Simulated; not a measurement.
# O2GaLi, BLYP: a self-consistent calculation at fixed positions

Program: an electronic-structure code (development build), plane waves with its own PAW datasets. The cell matches entry 1541860 of the Crystallography Open Database, at 1.021 times its volume per atom.

## Input

Lengths are in Å, energies in eV and positions fractional. Keys for the starting density, mixing and convergence are left out.

```yaml
crystal:
  lattice:
    - [2.931604, 0.0, 0.0]
    - [-1.465802, 2.538844, 0.0]
    - [-1.465802, 0.846281, 4.85563]
  atoms:
    - { symbol: O, position: [0.2417, 0.7583, 0.7251] }
    - { symbol: O, position: [0.7583, 0.2417, 0.2749] }
    - { symbol: Ga, position: [0.5, 0.5, 0.5] }
    - { symbol: Li, position: [0.0, 0.0, 0.0] }
kpoints:
  mp_grid: { grid: [7, 7, 4], shift: [0.5, 0.5, 0.0] }
magnetization:
  spin_polarized: false
scf:
  occupations: { method: gaussian, width: 0.018 }
  lower_state_search: "off"
hamiltonian:
  pseudopotentials: { kind: paw }
  xc: blyp
basis:
  ecutwfc: 420
```

## Result

- Free energy: -5139.4585 eV per cell, -1284.8646 eV per atom (its zero depends on the PAW datasets)
- Energy extrapolated to zero smearing: -5139.4585 eV per cell
- Valence electrons: 28
- k-points at the start of the run: 60
- Spin: not polarised

Electrons near each atom are the smooth valence density's integral over a sphere (radii in Å: O 0.95, Ga 1.40, Li 1.40). The spheres may overlap, only waves up to 11 Å⁻¹ are summed, and the values aren't ionic charges.

| Atom | Electrons |
|---|---|
| O 1 | 5.76 |
| O 2 | 5.76 |
| Ga 3 | 12.83 |
| Li 4 | 3.22 |

Long-wave Fourier components of the smooth valence density, as its integral over the cell times exp(-iG·r), in electrons:

| h k l | d, Å | Re | Im |
|---|---|---|---|
| 0 0 1 | 4.856 | -10.2 | 0.00 |
| 1 0 0 | 2.501 | -6.04 | 0.00 |
| 1 -1 -1 | 2.501 | -6.04 | 0.00 |
| 0 1 0 | 2.501 | -6.04 | 0.00 |
| 0 0 2 | 2.428 | 2.39 | 0.00 |
| 1 0 -1 | 2.397 | 2.03 | 0.00 |
| 1 -1 0 | 2.397 | 2.03 | 0.00 |
| 0 1 1 | 2.397 | 2.03 | 0.00 |
| 1 0 1 | 2.083 | 15.1 | 0.00 |
| 0 1 -1 | 2.083 | 15.1 | 0.00 |
| 1 -1 -2 | 2.083 | 15.1 | 0.00 |
| 0 1 2 | 1.914 | -3.83 | 0.00 |
| 1 0 -2 | 1.914 | -3.83 | 0.00 |
| 1 -1 1 | 1.914 | -3.83 | 0.00 |

This state isn't known to be the ground state.
